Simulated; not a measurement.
# Br8Pa2, PBE: a self-consistent calculation at fixed positions

Program: an electronic-structure code (development build), plane waves with its own PAW datasets. The cell is a known structure type with other elements put in, then strained and with its atoms displaced. It was generated, and needn't be a real material.

## Input

Lengths are in Å, energies in eV and positions fractional. Keys for the starting density, mixing and convergence are left out.

```yaml
crystal:
  lattice:
    - [-4.351339, 4.547639, 3.936226]
    - [4.487022, -4.551967, 4.093006]
    - [4.301264, 4.501892, -3.941072]
  atoms:
    - { symbol: Br, position: [0.33845, 0.786451, 0.550825] }
    - { symbol: Br, position: [0.779279, 0.718543, 0.421733] }
    - { symbol: Br, position: [0.731499, 0.808325, 0.937129] }
    - { symbol: Br, position: [0.776526, 0.329164, 0.047121] }
    - { symbol: Br, position: [0.629726, 0.202736, 0.434013] }
    - { symbol: Br, position: [0.163232, 0.620387, 0.915522] }
    - { symbol: Br, position: [0.280062, 0.21356, 0.080358] }
    - { symbol: Br, position: [0.197595, 0.263456, 0.560052] }
    - { symbol: Pa, position: [0.114888, 0.867478, 0.25796] }
    - { symbol: Pa, position: [0.864356, 0.119523, 0.738391] }
kpoints:
  mp_grid: { grid: [3, 3, 3], shift: [0.0, 0.5, 0.5] }
magnetization:
  spin_polarized: false
scf:
  occupations: { method: fermi_dirac }
  lower_state_search: "off"
hamiltonian:
  pseudopotentials: { kind: paw }
  xc: pbe
basis:
  ecutwfc: 420
```

## Result

- Free energy: -49575.0846 eV per cell, -4957.5085 eV per atom (its zero depends on the PAW datasets)
- Energy extrapolated to zero smearing: -49574.7814 eV per cell
- Valence electrons: 82
- k-points at the start of the run: 14
- Spin: not polarised

Electrons near each atom are the smooth valence density's integral over a sphere (radii in Å: Br 1.40, Pa 1.40). The spheres may overlap, only waves up to 11 Å⁻¹ are summed, and the values aren't ionic charges.

| Atom | Electrons |
|---|---|
| Br 1 | 6.11 |
| Br 2 | 6.11 |
| Br 3 | 6.08 |
| Br 4 | 6.12 |
| Br 5 | 6.09 |
| Br 6 | 6.11 |
| Br 7 | 6.05 |
| Br 8 | 6.11 |
| Pa 9 | 9.58 |
| Pa 10 | 9.57 |

Long-wave Fourier components of the smooth valence density, as its integral over the cell times exp(-iG·r), in electrons:

| h k l | d, Å | Re | Im |
|---|---|---|---|
| 1 -1 0 | 6.338 | -0.77 | -0.54 |
| 0 0 1 | 6.268 | -1.46 | -0.46 |
| 0 1 0 | 6.029 | 11.4 | -0.80 |
| 0 1 -1 | 6.007 | -11.5 | -0.65 |
| 1 0 0 | 6.002 | 11.6 | 1.19 |
| 1 0 -1 | 5.827 | 11.2 | 0.73 |
| 1 -1 1 | 4.524 | -21.4 | -1.97 |
| 1 -1 -1 | 4.392 | 20.3 | 2.10 |
| 1 1 -1 | 4.013 | -1.17 | 1.75 |
| 1 -2 1 | 3.633 | 0.21 | 0.05 |
| 1 0 1 | 3.604 | -0.84 | 2.38 |
| 1 -2 0 | 3.603 | -0.46 | 0.02 |
| 2 -1 0 | 3.586 | -2.41 | 0.59 |
| 0 1 1 | 3.575 | 0.29 | -1.19 |

This state isn't known to be the ground state.
